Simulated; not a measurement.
# Sb3Ti2Cu, a composed functional: a self-consistent calculation at fixed positions

Program: an electronic-structure code (development build), plane waves with its own PAW datasets. The cell is strained, with displaced atoms. It was generated, and needn't be a real material.

## Input

Lengths are in Å, energies in eV and positions fractional. Keys for the starting density, mixing and convergence are left out.

```yaml
crystal:
  lattice:
    - [3.83302, 0.079501, 0.007735]
    - [0.079501, 4.087377, 0.057234]
    - [0.017041, 0.126093, 9.064319]
  atoms:
    - { symbol: Sb, position: [0.001333, 0.487323, 0.396055] }
    - { symbol: Sb, position: [0.475019, 0.975621, 0.63633] }
    - { symbol: Ti, position: [0.006337, 0.489601, 0.740915] }
    - { symbol: Ti, position: [0.521956, 0.009824, 0.279762] }
    - { symbol: Sb, position: [0.481098, 0.476781, 0.004751] }
    - { symbol: Cu, position: [0.011366, 0.045391, 0.991993] }
kpoints:
  mp_grid: { grid: [5, 5, 2], shift: [0.0, 0.5, 0.5] }
magnetization:
  spin_polarized: false
scf:
  occupations: { method: fermi_dirac }
  lower_state_search: "off"
hamiltonian:
  pseudopotentials: { kind: paw }
  xc: { exchange: { b88: 0.65, rpbe: 0.35 }, correlation: pbesol }
basis:
  ecutwfc: 420
```

## Result

- Free energy: -31187.7329 eV per cell, -5197.9555 eV per atom (its zero depends on the PAW datasets)
- Energy extrapolated to zero smearing: -31187.6450 eV per cell
- Valence electrons: 88
- k-points at the start of the run: 25
- Spin: not polarised

Electrons near each atom are the smooth valence density's integral over a sphere (radii in Å: Sb 1.40, Ti 1.40, Cu 1.40). The spheres may overlap, only waves up to 11 Å⁻¹ are summed, and the values aren't ionic charges.

| Atom | Electrons |
|---|---|
| Sb 1 | 13.10 |
| Sb 2 | 13.11 |
| Ti 3 | 10.63 |
| Ti 4 | 10.53 |
| Sb 5 | 13.15 |
| Cu 6 | 18.40 |

Long-wave Fourier components of the smooth valence density, as its integral over the cell times exp(-iG·r), in electrons:

| h k l | d, Å | Re | Im |
|---|---|---|---|
| 0 0 1 | 9.062 | 9.32 | 2.76 |
| 0 0 2 | 4.531 | 11.6 | 3.07 |
| 0 1 0 | 4.084 | 4.61 | -6.54 |
| 1 0 0 | 3.831 | 5.67 | -3.32 |
| 0 1 1 | 3.762 | 3.79 | -7.73 |
| 0 1 -1 | 3.685 | 6.81 | -4.78 |
| 1 0 1 | 3.532 | 7.68 | 2.07 |
| 1 0 -1 | 3.525 | 2.49 | -4.86 |
| 0 1 2 | 3.076 | 4.51 | -17.0 |
| 0 0 3 | 3.021 | 39.4 | -3.06 |
| 0 1 -2 | 2.992 | -0.41 | 6.91 |
| 1 0 2 | 2.930 | 7.02 | 13.0 |
| 1 0 -2 | 2.921 | 10.3 | -17.9 |
| 1 1 0 | 2.852 | -8.77 | -4.73 |

This state isn't known to be the ground state.
